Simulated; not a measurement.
# V2O6Ba2, PBEsol +U: a self-consistent calculation at fixed positions

Program: an electronic-structure code (development build), plane waves with its own PAW datasets. The cell is a known structure type with other elements put in, at an estimated volume. It was generated, and needn't be a real material.

## Input

Lengths are in Å, energies in eV and positions fractional. Keys for the starting density, mixing and convergence are left out.

```yaml
crystal:
  lattice:
    - [3.86847096, 0.0, 0.0]
    - [0.0, 3.86847096, 0.0]
    - [0.0, 0.0, 7.73694191]
  atoms:
    - { symbol: V, position: [0.0, 0.0, 0.0], spin: 1.0 }
    - { symbol: V, position: [0.0, 0.0, 0.5], spin: 1.0 }
    - { symbol: O, position: [0.5, 0.0, 0.0] }
    - { symbol: O, position: [0.5, 0.0, 0.5] }
    - { symbol: O, position: [0.0, 0.5, 0.0] }
    - { symbol: O, position: [0.0, 0.5, 0.5] }
    - { symbol: O, position: [0.0, 0.0, 0.25] }
    - { symbol: O, position: [0.0, 0.0, 0.75] }
    - { symbol: Ba, position: [0.5, 0.5, 0.25] }
    - { symbol: Ba, position: [0.5, 0.5, 0.75] }
kpoints:
  mp_grid: { grid: [5, 5, 3], shift: [0.5, 0.5, 0.0] }
magnetization:
  spin_polarized: true
scf:
  occupations: { method: fermi_dirac }
hamiltonian:
  pseudopotentials: { kind: paw }
  xc: pbesol
  hubbard:
    projectors: all-electron-ortho-atomic
    sites: [{ species: V, l: d, u_eff: 4.0 }]
basis:
  ecutwfc: 420
```

## Result

- Free energy: -20865.4969 eV per cell, -2086.5497 eV per atom (its zero depends on the PAW datasets)
- Energy extrapolated to zero smearing: -20865.4746 eV per cell
- Valence electrons: 82
- k-points at the start of the run: 38 (the crystal's symmetry wasn't imposed)
- Spin: collinear
- Total spin moment of the cell: about 2.0 μB

Electrons near each atom are the smooth valence density's integral over a sphere (radii in Å: V 1.40, O 0.95, Ba 1.40). The spheres may overlap, only waves up to 11 Å⁻¹ are summed, and the values aren't ionic charges. The spin moments are the program's own, from other spheres that don't overlap.

| Atom | Electrons | Spin moment, μB |
|---|---|---|
| V 1 | 13.35 | 0.91 |
| V 2 | 13.35 | 0.91 |
| O 3 | 5.73 | -0.07 |
| O 4 | 5.73 | -0.07 |
| O 5 | 5.73 | -0.07 |
| O 6 | 5.73 | -0.07 |
| O 7 | 5.74 | -0.05 |
| O 8 | 5.74 | -0.05 |
| Ba 9 | 7.53 | 0.00 |
| Ba 10 | 7.53 | 0.00 |

Long-wave Fourier components of the smooth valence density, as its integral over the cell times exp(-iG·r), in electrons:

| h k l | d, Å | Re | Im |
|---|---|---|---|
| 0 1 0 | 3.869 | 19.0 | 0.00 |
| 1 0 0 | 3.869 | 19.0 | 0.00 |
| 0 0 2 | 3.869 | 18.9 | 0.00 |
| 1 1 0 | 2.735 | 12.5 | 0.00 |
| 1 -1 0 | 2.735 | 12.5 | 0.00 |
| 0 1 2 | 2.735 | 12.5 | 0.00 |
| 0 1 -2 | 2.735 | 12.5 | 0.00 |
| 1 0 2 | 2.735 | 12.5 | 0.00 |
| 1 0 -2 | 2.735 | 12.5 | 0.00 |
| 1 1 1 | 2.579 | 0.10 | 0.00 |
| 1 1 -1 | 2.579 | 0.10 | 0.00 |
| 1 -1 1 | 2.579 | -0.10 | 0.00 |
| 1 -1 -1 | 2.579 | -0.10 | 0.00 |
| 1 1 2 | 2.233 | -11.4 | 0.00 |

This state isn't known to be the ground state.
